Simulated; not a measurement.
# Bi6Tb, r2SCAN: a self-consistent calculation at fixed positions

Program: an electronic-structure code (development build), plane waves with its own PAW datasets. The system is an isolated atom, molecule or cluster in a periodic box.

## Input

Lengths are in Å, energies in eV and positions fractional. Keys for the starting density, mixing and convergence are left out.

```yaml
crystal:
  lattice:
    - [16.331136, 0.0, 0.0]
    - [0.0, 16.366156, 0.0]
    - [0.0, 0.0, 16.314231]
  atoms:
    - { symbol: Bi, position: [0.532109549, 0.518469975, 0.683615683] }
    - { symbol: Bi, position: [0.683943187, 0.521707629, 0.476014091] }
    - { symbol: Bi, position: [0.478764452, 0.684619465, 0.481227086] }
    - { symbol: Bi, position: [0.517937398, 0.315380535, 0.521342947] }
    - { symbol: Bi, position: [0.316056813, 0.475928205, 0.531572758] }
    - { symbol: Tb, position: [0.499417376, 0.503749364, 0.499638717] }
    - { symbol: Bi, position: [0.465280577, 0.481465628, 0.316384317] }
kpoints:
  mp_grid: { grid: [1, 1, 1], shift: [0.0, 0.0, 0.0] }
magnetization:
  spin_polarized: false
scf:
  occupations: { method: fermi_dirac }
  lower_state_search: standard
hamiltonian:
  pseudopotentials: { kind: paw }
  xc: r2scan
basis:
  ecutwfc: 500
```

## Result

- Free energy: -84407.5516 eV per cell, -12058.2217 eV per atom (its zero depends on the PAW datasets)
- Energy extrapolated to zero smearing: -84407.3366 eV per cell
- Valence electrons: 109
- k-points at the start of the run: 1
- Spin: not polarised

Electrons near each atom are the smooth valence density's integral over a sphere (radii in Å: Bi 1.40, Tb 1.40). The spheres may overlap, only waves up to 11 Å⁻¹ are summed, and the values aren't ionic charges.

| Atom | Electrons |
|---|---|
| Bi 1 | 12.67 |
| Bi 2 | 12.68 |
| Bi 3 | 12.69 |
| Bi 4 | 12.66 |
| Bi 5 | 12.67 |
| Tb 6 | 16.90 |
| Bi 7 | 12.68 |

Long-wave Fourier components of the smooth valence density, as its integral over the cell times exp(-iG·r), in electrons:

| h k l | d, Å | Re | Im |
|---|---|---|---|
| 0 1 0 | 16.366 | -88.2 | 0.23 |
| 1 0 0 | 16.331 | -88.0 | -0.60 |
| 0 0 1 | 16.314 | -88.2 | 0.87 |
| 1 1 0 | 11.560 | 67.3 | 0.05 |
| 1 -1 0 | 11.560 | 69.8 | 0.71 |
| 0 1 1 | 11.554 | 69.7 | -0.98 |
| 0 1 -1 | 11.554 | 67.7 | 0.42 |
| 1 0 1 | 11.542 | 67.5 | -0.15 |
| 1 0 -1 | 11.542 | 70.2 | 0.84 |
| 1 1 1 | 9.432 | -49.4 | 0.47 |
| 1 1 -1 | 9.432 | -50.3 | -0.02 |
| 1 -1 1 | 9.432 | -49.7 | -0.05 |
| 1 -1 -1 | 9.432 | -53.1 | -0.94 |
| 0 2 0 | 8.183 | 51.4 | -0.42 |

This state isn't known to be the ground state.
